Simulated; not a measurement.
# Pb4Mg4Ba2, PBE: a self-consistent calculation at fixed positions

Program: an electronic-structure code (development build), plane waves with its own PAW datasets. The cell is disordered. It was generated, and needn't be a real material.

## Input

Lengths are in Å, energies in eV and positions fractional. Keys for the starting density, mixing and convergence are left out.

```yaml
crystal:
  lattice:
    - [7.04353, -1.28262, 0.770593]
    - [-0.659575, 7.013682, -1.338974]
    - [-0.68179, -0.126083, 6.897667]
  atoms:
    - { symbol: Pb, position: [0.09704, 0.681143, 0.480027] }
    - { symbol: Pb, position: [0.848512, 0.98223, 0.796845] }
    - { symbol: Mg, position: [0.501108, 0.006659, 0.06794] }
    - { symbol: Mg, position: [0.202123, 0.36851, 0.656429] }
    - { symbol: Mg, position: [0.150872, 0.044811, 0.295657] }
    - { symbol: Mg, position: [0.252611, 0.593482, 0.072707] }
    - { symbol: Ba, position: [0.788444, 0.471539, 0.878199] }
    - { symbol: Ba, position: [0.598977, 0.602345, 0.409396] }
    - { symbol: Pb, position: [0.412222, 0.057953, 0.658573] }
    - { symbol: Pb, position: [0.781146, 0.146938, 0.42452] }
kpoints:
  mp_grid: { grid: [3, 3, 3], shift: [0.0, 0.0, 0.5] }
magnetization:
  spin_polarized: false
scf:
  occupations: { method: fermi_dirac }
  lower_state_search: "off"
hamiltonian:
  pseudopotentials: { kind: paw }
  xc: pbe
basis:
  ecutwfc: 420
```

## Result

- Free energy: -67219.9294 eV per cell, -6721.9929 eV per atom (its zero depends on the PAW datasets)
- Energy extrapolated to zero smearing: -67219.8243 eV per cell
- Valence electrons: 116
- k-points at the start of the run: 14
- Spin: not polarised

Electrons near each atom are the smooth valence density's integral over a sphere (radii in Å: Pb 1.40, Mg 1.40, Ba 1.40). The spheres may overlap, only waves up to 11 Å⁻¹ are summed, and the values aren't ionic charges.

| Atom | Electrons |
|---|---|
| Pb 1 | 12.08 |
| Pb 2 | 12.01 |
| Mg 3 | 8.83 |
| Mg 4 | 8.87 |
| Mg 5 | 8.80 |
| Mg 6 | 8.83 |
| Ba 7 | 7.39 |
| Ba 8 | 7.39 |
| Pb 9 | 12.09 |
| Pb 10 | 12.10 |

Long-wave Fourier components of the smooth valence density, as its integral over the cell times exp(-iG·r), in electrons:

| h k l | d, Å | Re | Im |
|---|---|---|---|
| 1 0 0 | 6.897 | 3.38 | -4.53 |
| 0 0 1 | 6.793 | -18.2 | 7.07 |
| 0 1 0 | 6.738 | 16.0 | -2.95 |
| 1 -1 0 | 5.708 | -15.1 | 5.33 |
| 0 1 -1 | 5.345 | -8.99 | 2.33 |
| 1 0 -1 | 4.951 | -3.64 | 1.51 |
| 1 0 1 | 4.736 | -14.4 | 3.26 |
| 1 -1 1 | 4.684 | -3.42 | 7.94 |
| 0 1 1 | 4.369 | 5.24 | 5.75 |
| 1 1 0 | 4.248 | -1.08 | 13.3 |
| 1 -1 -1 | 4.111 | 0.02 | 1.09 |
| 1 1 -1 | 3.878 | 5.12 | 12.8 |
| 2 -1 0 | 3.505 | 3.62 | 8.16 |
| 2 0 0 | 3.449 | -14.9 | -2.11 |

This state isn't known to be the ground state.
